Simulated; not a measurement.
# Lu8K, PBE: a self-consistent calculation at fixed positions

Program: an electronic-structure code (development build), plane waves with its own PAW datasets. The system is an isolated atom, molecule or cluster in a periodic box.

## Input

Lengths are in Å, energies in eV and positions fractional. Keys for the starting density, mixing and convergence are left out.

```yaml
crystal:
  lattice:
    - [14.496202, 0.0, 0.0]
    - [0.0, 14.496202, 0.0]
    - [0.0, 0.0, 14.496202]
  atoms:
    - { symbol: Lu, position: [0.623184901, 0.443700651, 0.30273596] }
    - { symbol: Lu, position: [0.376815099, 0.315703839, 0.418642514] }
    - { symbol: K, position: [0.5, 0.5, 0.5] }
    - { symbol: Lu, position: [0.376815099, 0.556299349, 0.30273596] }
    - { symbol: Lu, position: [0.315703839, 0.623184901, 0.581357486] }
    - { symbol: Lu, position: [0.623184901, 0.684296161, 0.418642514] }
    - { symbol: Lu, position: [0.443700651, 0.376815099, 0.69726404] }
    - { symbol: Lu, position: [0.684296161, 0.376815099, 0.581357486] }
    - { symbol: Lu, position: [0.556299349, 0.623184901, 0.69726404] }
kpoints:
  mp_grid: { grid: [1, 1, 1], shift: [0.0, 0.0, 0.0] }
magnetization:
  spin_polarized: false
scf:
  occupations: { method: fermi_dirac }
  lower_state_search: "off"
hamiltonian:
  pseudopotentials: { kind: paw }
  xc: pbe
basis:
  ecutwfc: 420
```

## Result

- Free energy: -119374.5680 eV per cell, -13263.8409 eV per atom (its zero depends on the PAW datasets)
- Energy extrapolated to zero smearing: -119374.1316 eV per cell
- Valence electrons: 209
- k-points at the start of the run: 1
- Spin: not polarised

Electrons near each atom are the smooth valence density's integral over a sphere (radii in Å: Lu 1.40, K 1.40). The spheres may overlap, only waves up to 11 Å⁻¹ are summed, and the values aren't ionic charges.

| Atom | Electrons |
|---|---|
| Lu 1 | 22.62 |
| Lu 2 | 22.59 |
| K 3 | 7.97 |
| Lu 4 | 22.62 |
| Lu 5 | 22.59 |
| Lu 6 | 22.59 |
| Lu 7 | 22.62 |
| Lu 8 | 22.59 |
| Lu 9 | 22.62 |

Long-wave Fourier components of the smooth valence density, as its integral over the cell times exp(-iG·r), in electrons:

| h k l | d, Å | Re | Im |
|---|---|---|---|
| 0 0 1 | 14.496 | -126 | 0.00 |
| 0 1 0 | 14.496 | -144 | 0.00 |
| 1 0 0 | 14.496 | -144 | 0.00 |
| 0 1 1 | 10.250 | 80.9 | 2.75 |
| 0 1 -1 | 10.250 | 80.9 | -2.75 |
| 1 0 1 | 10.250 | 80.9 | -2.75 |
| 1 0 -1 | 10.250 | 80.9 | 2.75 |
| 1 1 0 | 10.250 | 100 | 0.00 |
| 1 -1 0 | 10.250 | 100 | 0.00 |
| 1 1 1 | 8.369 | -52.3 | 7.92 |
| 1 1 -1 | 8.369 | -52.3 | -7.92 |
| 1 -1 1 | 8.369 | -52.3 | -7.92 |
| 1 -1 -1 | 8.369 | -52.3 | 7.92 |
| 0 0 2 | 7.248 | -16.2 | 0.00 |

This state isn't known to be the ground state.
